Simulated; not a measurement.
# K4Rb3Cl, r2SCAN: a self-consistent calculation at fixed positions

Program: an electronic-structure code (development build), plane waves with its own PAW datasets. The cell is a known structure type with other elements put in, then strained and with its atoms displaced. It was generated, and needn't be a real material.

## Input

Lengths are in Å, energies in eV and positions fractional. Keys for the starting density, mixing and convergence are left out.

```yaml
crystal:
  lattice:
    - [7.150732, 0.150892, 0.079865]
    - [0.150892, 7.205262, 0.100059]
    - [0.079865, 0.100059, 7.248552]
  atoms:
    - { symbol: K, position: [0.000317, 0.011735, 0.992627] }
    - { symbol: K, position: [0.49539, 0.48835, 0.993921] }
    - { symbol: K, position: [0.500059, 0.998798, 0.495869] }
    - { symbol: K, position: [0.002934, 0.507101, 0.496795] }
    - { symbol: Rb, position: [0.009138, 0.494594, 0.999936] }
    - { symbol: Rb, position: [0.009918, 0.001493, 0.500679] }
    - { symbol: Rb, position: [0.506364, 0.997418, 0.991895] }
    - { symbol: Cl, position: [0.503633, 0.500632, 0.492989] }
kpoints:
  mp_grid: { grid: [3, 3, 3], shift: [0.0, 0.0, 0.0] }
magnetization:
  spin_polarized: false
scf:
  occupations: { method: fermi_dirac }
  lower_state_search: "off"
hamiltonian:
  pseudopotentials: { kind: paw }
  xc: r2scan
basis:
  ecutwfc: 500
```

## Result

- Free energy: -17087.4951 eV per cell, -2135.9369 eV per atom (its zero depends on the PAW datasets)
- Energy extrapolated to zero smearing: -17087.4342 eV per cell
- Valence electrons: 70
- k-points at the start of the run: 14
- Spin: not polarised

Electrons near each atom are the smooth valence density's integral over a sphere (radii in Å: K 1.40, Rb 1.40, Cl 1.28). The spheres may overlap, only waves up to 11 Å⁻¹ are summed, and the values aren't ionic charges.

| Atom | Electrons |
|---|---|
| K 1 | 7.86 |
| K 2 | 7.82 |
| K 3 | 7.82 |
| K 4 | 7.82 |
| Rb 5 | 7.48 |
| Rb 6 | 7.48 |
| Rb 7 | 7.48 |
| Cl 8 | 6.16 |

Long-wave Fourier components of the smooth valence density, as its integral over the cell times exp(-iG·r), in electrons:

| h k l | d, Å | Re | Im |
|---|---|---|---|
| 0 0 1 | 7.245 | 1.22 | 0.45 |
| 0 1 0 | 7.199 | 1.24 | -0.92 |
| 1 0 0 | 7.145 | 1.21 | -0.84 |
| 1 1 0 | 5.180 | -0.77 | 0.26 |
| 0 1 1 | 5.177 | -0.67 | -0.84 |
| 1 0 1 | 5.142 | -0.69 | 0.11 |
| 0 1 -1 | 5.039 | -0.73 | -2.04 |
| 1 0 -1 | 5.034 | -0.66 | 0.00 |
| 1 -1 0 | 4.969 | -0.65 | 0.54 |
| 1 1 1 | 4.285 | 2.96 | 0.97 |
| 1 1 -1 | 4.146 | 3.00 | 0.31 |
| 1 -1 -1 | 4.105 | 3.10 | 1.17 |
| 1 -1 1 | 4.090 | 3.05 | 1.80 |
| 0 0 2 | 3.623 | 42.4 | 2.37 |

This state isn't known to be the ground state.
